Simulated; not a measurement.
# NaCrS2Lu10, a composed functional: a self-consistent calculation at fixed positions

Program: an electronic-structure code (development build), plane waves with its own PAW datasets. The cell is a stack of two films. It was generated, and needn't be a real material.

## Input

Lengths are in Å, energies in eV and positions fractional. Keys for the starting density, mixing and convergence are left out.

```yaml
crystal:
  lattice:
    - [3.493842, -0.086512, 0.015044]
    - [1.671999, 2.981071, 0.020202]
    - [0.147558, 0.143618, 34.644793]
  atoms:
    - { symbol: Na, position: [0.505091, 0.766668, 0.115608], spin: 0.0 }
    - { symbol: Cr, position: [0.169667, 0.434559, 0.022822], spin: 3.0 }
    - { symbol: S, position: [0.18057, 0.422572, 0.172974], spin: 0.0 }
    - { symbol: S, position: [0.805591, 0.121606, 0.060309], spin: 0.0 }
    - { symbol: Lu, position: [0.933769, 0.092194, 0.314361], spin: 0.0 }
    - { symbol: Lu, position: [0.889672, 0.142361, 0.47458], spin: 0.0 }
    - { symbol: Lu, position: [0.897383, 0.114892, 0.635273], spin: 0.0 }
    - { symbol: Lu, position: [0.917241, 0.081009, 0.796828], spin: 0.0 }
    - { symbol: Lu, position: [0.887027, 0.082811, 0.953299], spin: 0.0 }
    - { symbol: Lu, position: [0.222399, 0.471591, 0.237058], spin: 0.0 }
    - { symbol: Lu, position: [0.207213, 0.464085, 0.396209], spin: 0.0 }
    - { symbol: Lu, position: [0.225273, 0.452848, 0.554771], spin: 0.0 }
    - { symbol: Lu, position: [0.277167, 0.45004, 0.712701], spin: 0.0 }
    - { symbol: Lu, position: [0.296317, 0.435333, 0.873612], spin: 0.0 }
kpoints:
  mp_grid: { grid: [6, 6, 1], shift: [0.5, 0.0, 0.0] }
magnetization:
  spin_polarized: true
scf:
  occupations: { method: fermi_dirac }
hamiltonian:
  pseudopotentials: { kind: paw }
  xc:
    exchange: { pbe: { weight: 1.0, kappa: 0.903, mu: 0.2592 } }
    correlation: lda
basis:
  ecutwfc: 420
```

## Result

- Free energy: -155498.6018 eV per cell, -11107.0430 eV per atom (its zero depends on the PAW datasets)
- Energy extrapolated to zero smearing: -155498.2986 eV per cell
- Valence electrons: 285
- k-points at the start of the run: 18
- Spin: collinear

Electrons near each atom are the smooth valence density's integral over a sphere (radii in Å: Na 1.40, Cr 1.40, S 1.32, Lu 1.40). The spheres may overlap, only waves up to 11 Å⁻¹ are summed, and the values aren't ionic charges. The spin moments are the program's own, from other spheres that don't overlap.

| Atom | Electrons | Spin moment, μB |
|---|---|---|
| Na 1 | 8.34 | 0.00 |
| Cr 2 | 13.20 | 2.44 |
| S 3 | 5.50 | 0.00 |
| S 4 | 5.51 | -0.06 |
| Lu 5 | 22.90 | -0.01 |
| Lu 6 | 22.90 | 0.00 |
| Lu 7 | 22.91 | 0.00 |
| Lu 8 | 22.90 | -0.01 |
| Lu 9 | 22.88 | -0.13 |
| Lu 10 | 23.15 | 0.00 |
| Lu 11 | 22.90 | 0.00 |
| Lu 12 | 22.89 | 0.00 |
| Lu 13 | 22.89 | -0.01 |
| Lu 14 | 22.91 | 0.01 |

Long-wave Fourier components of the smooth valence density, as its integral over the cell times exp(-iG·r), in electrons:

| h k l | d, Å | Re | Im |
|---|---|---|---|
| 0 0 1 | 34.643 | -20.5 | 17.9 |
| 0 0 2 | 17.321 | -2.78 | 24.5 |
| 0 0 3 | 11.548 | 10.9 | 16.8 |
| 0 0 4 | 8.661 | 11.3 | 1.68 |
| 0 0 5 | 6.929 | 1.62 | -11.0 |
| 0 0 6 | 5.774 | -3.42 | 0.68 |
| 0 0 7 | 4.949 | -0.49 | 13.7 |
| 0 0 8 | 4.330 | 0.16 | 8.85 |
| 0 0 9 | 3.849 | 8.21 | -1.70 |
| 0 0 10 | 3.464 | 0.96 | -12.1 |
| 0 0 11 | 3.149 | -26.9 | -3.70 |
| 1 0 0 | 3.090 | 74.1 | -44.6 |
| 1 0 1 | 3.078 | -25.9 | 9.28 |
| 1 0 -1 | 3.076 | -12.9 | 3.17 |

This state isn't known to be the ground state.
